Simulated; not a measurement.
# Zn8Cl4N4, r2SCAN: a self-consistent calculation at fixed positions

Program: an electronic-structure code (development build), plane waves with its own PAW datasets. The cell is strained, with displaced atoms. It was generated, and needn't be a real material.

## Input

Lengths are in Å, energies in eV and positions fractional. Keys for the starting density, mixing and convergence are left out.

```yaml
crystal:
  lattice:
    - [5.923912, -0.036949, -0.031083]
    - [-0.044517, 7.460397, 0.048332]
    - [-0.030085, 0.038828, 5.809699]
  atoms:
    - { symbol: Zn, position: [0.413136, 0.30775, 0.636231] }
    - { symbol: Zn, position: [0.608166, 0.663881, 0.211111] }
    - { symbol: Zn, position: [0.114497, 0.841965, 0.201114] }
    - { symbol: Zn, position: [0.907423, 0.202915, 0.688083] }
    - { symbol: Zn, position: [0.066432, 0.481775, 0.336279] }
    - { symbol: Zn, position: [0.967864, 0.536236, 0.85937] }
    - { symbol: Zn, position: [0.503812, 0.945193, 0.86168] }
    - { symbol: Zn, position: [0.512405, 0.048112, 0.293113] }
    - { symbol: Cl, position: [0.589607, 0.591638, 0.610069] }
    - { symbol: Cl, position: [0.429638, 0.393343, 0.134352] }
    - { symbol: Cl, position: [0.917906, 0.115629, 0.14053] }
    - { symbol: Cl, position: [0.105157, 0.882371, 0.61865] }
    - { symbol: "N", position: [0.110842, 0.394744, 0.604344] }
    - { symbol: "N", position: [0.916648, 0.630406, 0.145534] }
    - { symbol: "N", position: [0.413111, 0.900657, 0.143476] }
    - { symbol: "N", position: [0.586311, 0.11054, 0.620152] }
kpoints:
  mp_grid: { grid: [3, 3, 3], shift: [0.5, 0.5, 0.5] }
magnetization:
  spin_polarized: false
scf:
  occupations: { method: cold, width: 0.0478 }
  lower_state_search: "off"
hamiltonian:
  pseudopotentials: { kind: paw }
  xc: r2scan
basis:
  ecutwfc: 500
```

## Result

- Free energy: -32485.0898 eV per cell, -2030.3181 eV per atom (its zero depends on the PAW datasets)
- Energy extrapolated to zero smearing: -32485.0898 eV per cell
- Valence electrons: 144
- k-points at the start of the run: 14
- Spin: not polarised

Electrons near each atom are the smooth valence density's integral over a sphere (radii in Å: Zn 1.40, Cl 1.28, N 1.02). The spheres may overlap, only waves up to 11 Å⁻¹ are summed, and the values aren't ionic charges.

| Atom | Electrons |
|---|---|
| Zn 1 | 11.93 |
| Zn 2 | 11.63 |
| Zn 3 | 11.79 |
| Zn 4 | 11.43 |
| Zn 5 | 12.38 |
| Zn 6 | 11.59 |
| Zn 7 | 11.91 |
| Zn 8 | 12.63 |
| Cl 9 | 6.30 |
| Cl 10 | 6.29 |
| Cl 11 | 6.26 |
| Cl 12 | 6.25 |
| N 13 | 5.10 |
| N 14 | 5.09 |
| N 15 | 5.45 |
| N 16 | 4.96 |

Long-wave Fourier components of the smooth valence density, as its integral over the cell times exp(-iG·r), in electrons:

| h k l | d, Å | Re | Im |
|---|---|---|---|
| 0 1 0 | 7.460 | -1.43 | -0.61 |
| 1 0 0 | 5.923 | -2.41 | -1.88 |
| 0 0 1 | 5.809 | -2.58 | -8.05 |
| 1 -1 0 | 4.666 | -21.6 | -2.44 |
| 0 1 1 | 4.613 | 27.9 | 16.4 |
| 1 1 0 | 4.612 | -21.1 | 0.86 |
| 0 1 -1 | 4.554 | -17.8 | 19.5 |
| 1 0 -1 | 4.169 | 5.43 | 2.17 |
| 1 0 1 | 4.126 | -4.08 | 7.46 |
| 0 2 0 | 3.730 | 16.0 | 0.02 |
| 1 -1 -1 | 3.667 | 0.40 | -1.47 |
| 1 1 1 | 3.612 | -4.09 | -8.39 |
| 1 1 -1 | 3.612 | -3.23 | -9.12 |
| 1 -1 1 | 3.609 | -12.6 | -5.51 |

This state isn't known to be the ground state.
